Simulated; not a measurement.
# Al2C2Mg, a composed functional: a self-consistent calculation at fixed positions

Program: an electronic-structure code (development build), plane waves with its own PAW datasets. The cell matches entry 4030910 of the Crystallography Open Database, at 0.977 times its volume per atom.

## Input

Lengths are in Å, energies in eV and positions fractional. Keys for the starting density, mixing and convergence are left out.

```yaml
crystal:
  lattice:
    - [3.350954, 0.0, 0.0]
    - [-1.675477, 2.902014, 0.0]
    - [0.0, 0.0, 5.772136]
  atoms:
    - { symbol: Al, position: [0.33333, 0.66667, 0.3773] }
    - { symbol: Al, position: [0.66667, 0.33333, 0.6227] }
    - { symbol: C, position: [0.33333, 0.66667, 0.7346] }
    - { symbol: C, position: [0.66667, 0.33333, 0.2654] }
    - { symbol: Mg, position: [0.0, 0.0, 0.0] }
kpoints:
  mp_grid: { grid: [6, 6, 3], shift: [0.0, 0.0, 0.0] }
magnetization:
  spin_polarized: false
scf:
  occupations: { method: fermi_dirac, width: 0.0342 }
  lower_state_search: "off"
hamiltonian:
  pseudopotentials: { kind: paw }
  xc: { exchange: r2scan, correlation: pbesol }
basis:
  ecutwfc: 500
```

## Result

- Free energy: -3519.3919 eV per cell, -703.8784 eV per atom (its zero depends on the PAW datasets)
- Energy extrapolated to zero smearing: -3519.3919 eV per cell
- Valence electrons: 24
- k-points at the start of the run: 17
- Spin: not polarised

Electrons near each atom are the smooth valence density's integral over a sphere (radii in Å: Al 1.40, C 1.06, Mg 1.40). The spheres may overlap, only waves up to 11 Å⁻¹ are summed, and the values aren't ionic charges.

| Atom | Electrons |
|---|---|
| Al 1 | 3.16 |
| Al 2 | 3.16 |
| C 3 | 4.01 |
| C 4 | 4.01 |
| Mg 5 | 9.04 |

Long-wave Fourier components of the smooth valence density, as its integral over the cell times exp(-iG·r), in electrons:

| h k l | d, Å | Re | Im |
|---|---|---|---|
| 0 0 1 | 5.772 | 5.37 | 0.00 |
| 1 0 0 | 2.902 | 4.03 | 0.00 |
| 1 -1 0 | 2.902 | 4.03 | 0.00 |
| 0 1 0 | 2.902 | 4.03 | 0.00 |
| 0 0 2 | 2.886 | 2.16 | 0.00 |
| 1 0 1 | 2.593 | 10.5 | 0.00 |
| 1 0 -1 | 2.593 | 3.65 | 0.00 |
| 1 -1 1 | 2.593 | 3.65 | 0.00 |
| 1 -1 -1 | 2.593 | 10.5 | 0.00 |
| 0 1 1 | 2.593 | 3.65 | 0.00 |
| 0 1 -1 | 2.593 | 10.5 | 0.00 |
| 0 1 2 | 2.046 | 7.65 | 0.00 |
| 0 1 -2 | 2.046 | 6.43 | 0.00 |
| 1 0 2 | 2.046 | 6.43 | 0.00 |

This state isn't known to be the ground state.
